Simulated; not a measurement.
# SeI2Cl6, PBE with spin-orbit coupling: a self-consistent calculation at fixed positions

Program: an electronic-structure code (development build), plane waves with its own PAW datasets. The cell is a known structure type with other elements put in, then strained and with its atoms displaced. It was generated, and needn't be a real material.

## Input

Lengths are in Å, energies in eV and positions fractional. Keys for the starting density, mixing and convergence are left out.

```yaml
crystal:
  lattice:
    - [0.004694, 5.026145, 5.054164]
    - [5.051919, 0.01794, 5.040918]
    - [5.095785, 5.056764, -0.025925]
  atoms:
    - { symbol: Se, position: [0.966164, 0.988769, 0.032767] }
    - { symbol: I, position: [0.211383, 0.277628, 0.253712] }
    - { symbol: I, position: [0.727726, 0.820352, 0.705679] }
    - { symbol: Cl, position: [0.748705, 0.258372, 0.236011] }
    - { symbol: Cl, position: [0.220653, 0.773852, 0.256153] }
    - { symbol: Cl, position: [0.256071, 0.757107, 0.728291] }
    - { symbol: Cl, position: [0.739996, 0.254025, 0.761592] }
    - { symbol: Cl, position: [0.280192, 0.176925, 0.795548] }
    - { symbol: Cl, position: [0.735028, 0.737583, 0.273209] }
kpoints:
  mp_grid: { grid: [3, 3, 3], shift: [0.0, 0.5, 0.5] }
magnetization:
  noncollinear: true
  spin_orbit: true
scf:
  occupations: { method: fermi_dirac }
hamiltonian:
  pseudopotentials: { kind: paw_fr }
  xc: pbe
basis:
  ecutwfc: 420
```

## Result

- Free energy: -26977.3603 eV per cell, -2997.4845 eV per atom (its zero depends on the PAW datasets)
- Energy extrapolated to zero smearing: -26977.1909 eV per cell
- Valence electrons: 92
- k-points at the start of the run: 14
- Spin: spinor wavefunctions, with every site's spin moment under 0.01 μB

Electrons near each atom are the smooth valence density's integral over a sphere (radii in Å: Se 1.40, I 1.40, Cl 1.28). The spheres may overlap, only waves up to 11 Å⁻¹ are summed, and the values aren't ionic charges.

| Atom | Electrons |
|---|---|
| Se 1 | 14.62 |
| I 2 | 14.80 |
| I 3 | 14.79 |
| Cl 4 | 6.08 |
| Cl 5 | 6.10 |
| Cl 6 | 6.02 |
| Cl 7 | 6.07 |
| Cl 8 | 6.05 |
| Cl 9 | 6.08 |

Long-wave Fourier components of the smooth valence density, as its integral over the cell times exp(-iG·r), in electrons:

| h k l | d, Å | Re | Im |
|---|---|---|---|
| 0 0 1 | 5.875 | 10.1 | -3.58 |
| 1 1 1 | 5.835 | 12.8 | 1.17 |
| 1 0 0 | 5.828 | 13.9 | 3.30 |
| 0 1 0 | 5.808 | 20.3 | 0.34 |
| 0 1 1 | 5.071 | -3.07 | 1.42 |
| 1 1 0 | 5.060 | -2.69 | 4.18 |
| 1 0 1 | 5.032 | -2.28 | -10.9 |
| 1 0 -1 | 3.596 | 24.6 | 7.43 |
| 1 1 2 | 3.589 | 25.3 | -0.88 |
| 0 1 -1 | 3.573 | 23.7 | -10.9 |
| 1 2 1 | 3.568 | 24.8 | -8.03 |
| 2 1 1 | 3.564 | 25.0 | 7.68 |
| 1 -1 0 | 3.555 | 22.4 | 8.03 |
| 0 1 2 | 3.071 | 13.4 | -3.61 |

This state isn't known to be the ground state.
